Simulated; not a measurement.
# Bi2GdIO4, PBE +U: a self-consistent calculation at fixed positions

Program: an electronic-structure code (development build), plane waves with its own PAW datasets. The cell is a known structure type with other elements put in, at an estimated volume. It was generated, and needn't be a real material.

## Input

Lengths are in Å, energies in eV and positions fractional. Keys for the starting density, mixing and convergence are left out.

```yaml
crystal:
  lattice:
    - [3.94190875, 0.0, 0.0]
    - [0.0, 3.94190875, 0.0]
    - [0.0, 0.0, 9.60590203]
  atoms:
    - { symbol: Bi, position: [0.5, 0.5, 0.7392] }
    - { symbol: Bi, position: [0.5, 0.5, 0.2608] }
    - { symbol: Gd, position: [0.0, 0.0, 0.0], spin: 7.0 }
    - { symbol: I, position: [0.0, 0.0, 0.5] }
    - { symbol: O, position: [0.5, 0.0, 0.854] }
    - { symbol: O, position: [0.0, 0.5, 0.854] }
    - { symbol: O, position: [0.5, 0.0, 0.146] }
    - { symbol: O, position: [0.0, 0.5, 0.146] }
kpoints:
  mp_grid: { grid: [5, 5, 2], shift: [0.5, 0.5, 0.5] }
magnetization:
  spin_polarized: true
scf:
  occupations: { method: methfessel_paxton, width: 0.0161 }
hamiltonian:
  pseudopotentials: { kind: paw }
  xc: pbe
  hubbard:
    projectors: all-electron-ortho-atomic
    sites:
      - { species: Gd, l: f, u_eff: 4.95 }
      - { species: O, l: p, u_eff: 0.0 }
    v: [{ species: [Gd, O], l: [f, p], v: 0.75, r_cut: 2.903 }]
basis:
  ecutwfc: 420
```

## Result

- Free energy: -43912.9526 eV per cell, -5489.1191 eV per atom (its zero depends on the PAW datasets)
- Energy extrapolated to zero smearing: -43912.9526 eV per cell
- Valence electrons: 89
- k-points at the start of the run: 6
- Spin: collinear
- Total spin moment of the cell: about 7.0 μB

Electrons near each atom are the smooth valence density's integral over a sphere (radii in Å: Bi 1.40, Gd 1.40, I 1.40, O 0.95). The spheres may overlap, only waves up to 11 Å⁻¹ are summed, and the values aren't ionic charges. The spin moments are the program's own, from other spheres that don't overlap.

| Atom | Electrons | Spin moment, μB |
|---|---|---|
| Bi 1 | 12.69 | 0.00 |
| Bi 2 | 12.69 | 0.00 |
| Gd 3 | 15.70 | 6.88 |
| I 4 | 15.13 | 0.00 |
| O 5 | 5.68 | -0.01 |
| O 6 | 5.68 | -0.01 |
| O 7 | 5.68 | -0.01 |
| O 8 | 5.68 | -0.01 |

Long-wave Fourier components of the smooth valence density, as its integral over the cell times exp(-iG·r), in electrons:

| h k l | d, Å | Re | Im |
|---|---|---|---|
| 0 0 1 | 9.606 | 13.1 | 0.00 |
| 0 0 2 | 4.803 | -0.20 | 0.00 |
| 0 1 0 | 3.942 | 5.30 | 0.00 |
| 1 0 0 | 3.942 | 5.30 | 0.00 |
| 0 1 1 | 3.647 | 1.70 | 0.00 |
| 0 1 -1 | 3.647 | 1.70 | 0.00 |
| 1 0 1 | 3.647 | 1.70 | 0.00 |
| 1 0 -1 | 3.647 | 1.70 | 0.00 |
| 0 0 3 | 3.202 | -13.7 | 0.00 |
| 0 1 2 | 3.047 | 36.6 | 0.00 |
| 0 1 -2 | 3.047 | 36.6 | 0.00 |
| 1 0 2 | 3.047 | 36.6 | 0.00 |
| 1 0 -2 | 3.047 | 36.6 | 0.00 |
| 1 1 0 | 2.787 | 16.4 | 0.00 |

This state isn't known to be the ground state.
